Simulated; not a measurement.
# RuKO2, a composed functional: a self-consistent calculation at fixed positions

Program: an electronic-structure code (development build), plane waves with its own PAW datasets. The cell is a known structure type with other elements put in, then strained and with its atoms displaced. It was generated, and needn't be a real material.

## Input

Lengths are in Å, energies in eV and positions fractional. Keys for the starting density, mixing and convergence are left out.

```yaml
crystal:
  lattice:
    - [1.688012, 2.960367, 0.011251]
    - [-1.691789, 2.962548, 0.002018]
    - [0.018076, -1.960349, 6.095311]
  atoms:
    - { symbol: Ru, position: [0.50138, 0.457692, 0.502711] }
    - { symbol: K, position: [0.011908, 0.978295, 0.028004] }
    - { symbol: O, position: [0.197754, 0.275462, 0.723778] }
    - { symbol: O, position: [0.697364, 0.740805, 0.256256] }
kpoints:
  mp_grid: { grid: [4, 4, 2], shift: [0, 0, 0] }
magnetization:
  spin_polarized: false
scf:
  occupations: { method: fermi_dirac }
hamiltonian:
  pseudopotentials: { kind: paw }
  xc: { preset: r2scan0, exx: 0.367 }
basis:
  ecutwfc: 500
```

## Result

The hybrid ran on the mesh above. Its free energy and density were then corrected to a 6×6×3 mesh, by adding the change that an r2SCAN run showed between the two meshes.

- Free energy: -8562.2664 eV per cell, -2140.5666 eV per atom (its zero depends on the PAW datasets)
- Valence electrons: 37
- k-points at the start of the run: 20
- Spin: not polarised

Electrons near each atom are the smooth valence density's integral over a sphere (radii in Å: Ru 1.40, K 1.40, O 0.95). The spheres may overlap, only waves up to 11 Å⁻¹ are summed, and the values aren't ionic charges.

| Atom | Electrons |
|---|---|
| Ru 1 | 14.31 |
| K 2 | 8.02 |
| O 3 | 5.51 |
| O 4 | 5.55 |

Long-wave Fourier components of the smooth valence density, as its integral over the cell times exp(-iG·r), in electrons:

| h k l | d, Å | Re | Im |
|---|---|---|---|
| 0 0 1 | 6.100 | -7.46 | -1.18 |
| 0 0 2 | 3.050 | 5.53 | -3.20 |
| 1 1 -1 | 2.921 | -2.19 | -0.93 |
| 1 0 0 | 2.900 | -4.27 | -0.25 |
| 0 1 0 | 2.899 | -4.96 | -1.69 |
| 1 1 0 | 2.821 | 5.20 | 0.23 |
| 0 1 -1 | 2.799 | 4.77 | 4.92 |
| 1 0 -1 | 2.788 | 5.38 | -1.71 |
| 1 1 -2 | 2.481 | 18.4 | 4.97 |
| 1 0 1 | 2.478 | 18.9 | 1.71 |
| 0 1 1 | 2.469 | 19.4 | 1.87 |
| 1 1 1 | 2.307 | -3.32 | -2.13 |
| 0 1 -2 | 2.293 | -1.45 | -0.82 |
| 1 0 -2 | 2.281 | -2.12 | 1.11 |

This state isn't known to be the ground state.
